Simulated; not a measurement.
# As4, a composed functional: a self-consistent calculation at fixed positions

Program: an electronic-structure code (development build), plane waves with its own PAW datasets. The cell is a known structure type with other elements put in, at an estimated volume. It was generated, and needn't be a real material.

## Input

Lengths are in Å, energies in eV and positions fractional. Keys for the starting density, mixing and convergence are left out.

```yaml
crystal:
  lattice:
    - [-3.528758, 0.0, 0.0]
    - [0.0, -4.669475, 0.0]
    - [1.764379, 0.0, 5.596973]
  atoms:
    - { symbol: As, position: [0.098, 0.91, 0.196] }
    - { symbol: As, position: [0.598, 0.59, 0.196] }
    - { symbol: As, position: [0.902, 0.09, 0.804] }
    - { symbol: As, position: [0.402, 0.41, 0.804] }
kpoints:
  mp_grid: { grid: [5, 4, 3], shift: [0.0, 0.0, 0.0] }
magnetization:
  spin_polarized: false
scf:
  occupations: { method: fermi_dirac }
  lower_state_search: "off"
hamiltonian:
  pseudopotentials: { kind: paw }
  xc: { exchange: slater, correlation: none }
basis:
  ecutwfc: 420
```

## Result

- Free energy: -18769.7326 eV per cell, -4692.4331 eV per atom (its zero depends on the PAW datasets)
- Energy extrapolated to zero smearing: -18769.7279 eV per cell
- Valence electrons: 60
- k-points at the start of the run: 24
- Spin: not polarised

Electrons near each atom are the smooth valence density's integral over a sphere (radii in Å: As 1.40). The spheres may overlap, only waves up to 11 Å⁻¹ are summed, and the values aren't ionic charges.

| Atom | Electrons |
|---|---|
| As 1 | 14.30 |
| As 2 | 14.30 |
| As 3 | 14.30 |
| As 4 | 14.30 |

Long-wave Fourier components of the smooth valence density, as its integral over the cell times exp(-iG·r), in electrons:

| h k l | d, Å | Re | Im |
|---|---|---|---|
| 0 0 1 | 5.597 | 17.3 | 0.00 |
| 0 1 1 | 3.586 | 22.3 | 0.00 |
| 0 1 -1 | 3.586 | -22.3 | 0.00 |
| 0 0 2 | 2.799 | -29.7 | 0.00 |
| 1 1 0 | 2.730 | 26.0 | 0.00 |
| 1 1 -1 | 2.730 | 26.0 | 0.00 |
| 1 -1 0 | 2.730 | 26.0 | 0.00 |
| 1 -1 -1 | 2.730 | 26.0 | 0.00 |
| 0 1 2 | 2.400 | 11.6 | 0.00 |
| 0 1 -2 | 2.400 | -11.6 | 0.00 |
| 0 2 0 | 2.335 | 14.1 | 0.00 |
| 1 1 1 | 2.247 | -7.46 | 0.00 |
| 1 1 -2 | 2.247 | -7.46 | 0.00 |
| 1 -1 1 | 2.247 | -7.46 | 0.00 |

This state isn't known to be the ground state.
